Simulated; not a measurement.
# HgH2Br4, LDA: a self-consistent calculation at fixed positions

Program: an electronic-structure code (development build), plane waves with its own PAW datasets. The cell is a known structure type with other elements put in, at an estimated volume. It was generated, and needn't be a real material.

## Input

Lengths are in Å, energies in eV and positions fractional. Keys for the starting density, mixing and convergence are left out.

```yaml
crystal:
  lattice:
    - [0.0, 5.603622, 0.0]
    - [5.603622, 0.0, 0.0]
    - [2.801811, 2.801811, -5.603179]
  atoms:
    - { symbol: Hg, position: [0.0, 0.0, 0.0] }
    - { symbol: H, position: [0.5, 0.5, 0.0] }
    - { symbol: Br, position: [0.37, 0.39, 0.74] }
    - { symbol: Br, position: [0.61, 0.11, 0.26] }
    - { symbol: Br, position: [0.89, 0.87, 0.74] }
    - { symbol: Br, position: [0.13, 0.63, 0.26] }
    - { symbol: H, position: [0.75, 0.25, 0.5] }
kpoints:
  mp_grid: { grid: [4, 4, 3], shift: [0.5, 0.5, 0.5] }
magnetization:
  spin_polarized: false
scf:
  occupations: { method: fermi_dirac }
  lower_state_search: "off"
hamiltonian:
  pseudopotentials: { kind: paw }
  xc: lda
basis:
  ecutwfc: 420
```

## Result

- Free energy: -24327.4350 eV per cell, -3475.3479 eV per atom (its zero depends on the PAW datasets)
- Energy extrapolated to zero smearing: -24327.4348 eV per cell
- Valence electrons: 50
- k-points at the start of the run: 24
- Spin: not polarised

Electrons near each atom are the smooth valence density's integral over a sphere (radii in Å: Hg 1.40, H 0.66, Br 1.40). The spheres may overlap, only waves up to 11 Å⁻¹ are summed, and the values aren't ionic charges.

| Atom | Electrons |
|---|---|
| Hg 1 | 18.82 |
| H 2 | 0.34 |
| Br 3 | 6.01 |
| Br 4 | 6.01 |
| Br 5 | 6.01 |
| Br 6 | 6.01 |
| H 7 | 0.34 |

Long-wave Fourier components of the smooth valence density, as its integral over the cell times exp(-iG·r), in electrons:

| h k l | d, Å | Re | Im |
|---|---|---|---|
| 0 0 1 | 5.603 | 15.8 | 0.00 |
| 0 1 0 | 5.012 | 15.8 | 0.20 |
| 0 1 1 | 5.012 | 15.8 | -0.20 |
| 1 0 0 | 5.012 | 15.8 | -0.20 |
| 1 0 1 | 5.012 | 15.8 | 0.20 |
| 1 1 1 | 3.962 | 14.8 | 0.00 |
| 1 -1 0 | 3.962 | 14.8 | 0.00 |
| 1 1 0 | 3.235 | 14.3 | 12.7 |
| 1 1 2 | 3.235 | 14.3 | -12.7 |
| 1 -1 1 | 3.235 | 14.3 | 12.7 |
| 1 -1 -1 | 3.235 | 14.3 | -12.7 |
| 0 1 2 | 3.108 | 12.3 | -0.91 |
| 0 1 -1 | 3.108 | 12.3 | 0.91 |
| 1 0 2 | 3.108 | 12.3 | 0.91 |

This state isn't known to be the ground state.
